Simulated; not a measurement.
# Ba2Ti2F8, r2SCAN: a self-consistent calculation at fixed positions

Program: an electronic-structure code (development build), plane waves with its own PAW datasets. The cell is a known structure type with other elements put in, then strained and with its atoms displaced. It was generated, and needn't be a real material.

## Input

Lengths are in Å, energies in eV and positions fractional. Keys for the starting density, mixing and convergence are left out.

```yaml
crystal:
  lattice:
    - [4.045158, 0.001226, 0.057866]
    - [2.020423, -7.240663, 0.110058]
    - [-0.081599, 0.065061, -5.636851]
  atoms:
    - { symbol: Ba, position: [0.852966, 0.3005, 0.472919] }
    - { symbol: Ba, position: [0.150788, 0.706037, 0.96059] }
    - { symbol: Ti, position: [0.414717, 0.168545, 0.994906] }
    - { symbol: Ti, position: [0.596343, 0.831502, 0.499562] }
    - { symbol: F, position: [0.304926, 0.393364, 0.187543] }
    - { symbol: F, position: [0.683894, 0.607785, 0.68551] }
    - { symbol: F, position: [0.339422, 0.329574, 0.740833] }
    - { symbol: F, position: [0.660783, 0.671997, 0.232213] }
    - { symbol: F, position: [0.475882, 0.053952, 0.312629] }
    - { symbol: F, position: [0.529694, 0.950701, 0.81587] }
    - { symbol: F, position: [0.915729, 0.157786, 0.008985] }
    - { symbol: F, position: [0.075012, 0.844347, 0.512534] }
kpoints:
  mp_grid: { grid: [5, 3, 3], shift: [0.5, 0.5, 0.0] }
magnetization:
  spin_polarized: false
scf:
  occupations: { method: fermi_dirac }
  lower_state_search: "off"
hamiltonian:
  pseudopotentials: { kind: paw }
  xc: r2scan
basis:
  ecutwfc: 500
```

## Result

- Free energy: -23432.5392 eV per cell, -1952.7116 eV per atom (its zero depends on the PAW datasets)
- Energy extrapolated to zero smearing: -23432.3197 eV per cell
- Valence electrons: 100
- k-points at the start of the run: 23
- Spin: not polarised

Electrons near each atom are the smooth valence density's integral over a sphere (radii in Å: Ba 1.40, Ti 1.40, F 0.96). The spheres may overlap, only waves up to 11 Å⁻¹ are summed, and the values aren't ionic charges.

| Atom | Electrons |
|---|---|
| Ba 1 | 7.42 |
| Ba 2 | 7.41 |
| Ti 3 | 12.16 |
| Ti 4 | 12.02 |
| F 5 | 6.80 |
| F 6 | 6.81 |
| F 7 | 6.83 |
| F 8 | 6.82 |
| F 9 | 6.82 |
| F 10 | 6.86 |
| F 11 | 6.79 |
| F 12 | 6.79 |

Long-wave Fourier components of the smooth valence density, as its integral over the cell times exp(-iG·r), in electrons:

| h k l | d, Å | Re | Im |
|---|---|---|---|
| 0 1 0 | 7.240 | 9.14 | -0.08 |
| 0 0 1 | 5.634 | 0.28 | 0.89 |
| 0 1 -1 | 4.496 | 2.87 | -16.5 |
| 0 1 1 | 4.398 | -2.45 | -16.2 |
| 1 0 0 | 3.896 | -20.9 | 0.81 |
| 1 1 0 | 3.894 | -20.1 | 0.87 |
| 0 2 0 | 3.620 | -15.4 | 0.14 |
| 1 1 -1 | 3.255 | 0.17 | 10.5 |
| 1 0 -1 | 3.237 | -0.53 | -11.5 |
| 1 0 1 | 3.172 | -0.73 | -11.5 |
| 1 1 1 | 3.154 | 0.21 | 11.0 |
| 1 -1 0 | 3.101 | 6.10 | 0.39 |
| 1 2 0 | 3.098 | 4.48 | 0.95 |
| 0 2 -1 | 3.078 | 4.85 | -20.7 |

This state isn't known to be the ground state.
